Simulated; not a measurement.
# Sr3Cd2Sb4, a composed functional: a self-consistent calculation at fixed positions

Program: an electronic-structure code (development build), plane waves with its own PAW datasets. The cell is a known structure type with other elements put in, then strained and with its atoms displaced. It was generated, and needn't be a real material.

## Input

Lengths are in Å, energies in eV and positions fractional. Keys for the starting density, mixing and convergence are left out.

```yaml
crystal:
  lattice:
    - [-0.020954, 4.825027, 0.000726]
    - [8.865461, -2.450902, 0.075072]
    - [2.824395, -0.013566, -7.057075]
  atoms:
    - { symbol: Sr, position: [0.223157, 0.276281, 0.400847] }
    - { symbol: Sr, position: [0.863675, 0.768168, 0.590446] }
    - { symbol: Sr, position: [0.964602, 0.990191, 0.023076] }
    - { symbol: Cd, position: [0.315669, 0.670789, 0.916581] }
    - { symbol: Cd, position: [0.690834, 0.328093, 0.009608] }
    - { symbol: Sb, position: [0.168472, 0.42469, 0.817593] }
    - { symbol: Sb, position: [0.802892, 0.586218, 0.209824] }
    - { symbol: Sb, position: [0.449714, 0.979275, 0.692328] }
    - { symbol: Sb, position: [0.484679, 0.99852, 0.33025] }
kpoints:
  mp_grid: { grid: [4, 3, 3], shift: [0.5, 0.5, 0.0] }
magnetization:
  spin_polarized: false
scf:
  occupations: { method: gaussian, width: 0.2623 }
  lower_state_search: "off"
hamiltonian:
  pseudopotentials: { kind: paw }
  xc: { exchange: b88, correlation: lyp }
basis:
  ecutwfc: 420
```

## Result

- Free energy: -53219.7598 eV per cell, -5913.3066 eV per atom (its zero depends on the PAW datasets)
- Energy extrapolated to zero smearing: -53219.7320 eV per cell
- Valence electrons: 130
- k-points at the start of the run: 18
- Spin: not polarised

Electrons near each atom are the smooth valence density's integral over a sphere (radii in Å: Sr 1.40, Cd 1.40, Sb 1.40). The spheres may overlap, only waves up to 11 Å⁻¹ are summed, and the values aren't ionic charges.

| Atom | Electrons |
|---|---|
| Sr 1 | 7.99 |
| Sr 2 | 8.05 |
| Sr 3 | 8.01 |
| Cd 4 | 18.92 |
| Cd 5 | 18.84 |
| Sb 6 | 13.33 |
| Sb 7 | 13.13 |
| Sb 8 | 13.34 |
| Sb 9 | 13.29 |

Long-wave Fourier components of the smooth valence density, as its integral over the cell times exp(-iG·r), in electrons:

| h k l | d, Å | Re | Im |
|---|---|---|---|
| 0 1 0 | 8.249 | -6.31 | 3.36 |
| 0 0 1 | 7.081 | 26.4 | 6.46 |
| 0 1 1 | 6.713 | -33.8 | -6.19 |
| 1 -1 0 | 4.641 | -23.7 | -3.02 |
| 1 0 0 | 4.621 | -13.8 | -3.70 |
| 0 1 -1 | 4.608 | -18.4 | -0.61 |
| 0 2 1 | 4.310 | -18.2 | -3.77 |
| 0 2 0 | 4.124 | 10.2 | 6.38 |
| 1 -1 -1 | 4.078 | 11.2 | 13.1 |
| 1 0 1 | 4.063 | 26.1 | 4.09 |
| 0 1 2 | 3.791 | -0.33 | -17.7 |
| 1 -1 1 | 3.711 | -33.8 | -4.61 |
| 1 0 -1 | 3.702 | -20.1 | 5.48 |
| 1 -2 0 | 3.641 | -1.95 | -3.55 |

This state isn't known to be the ground state.
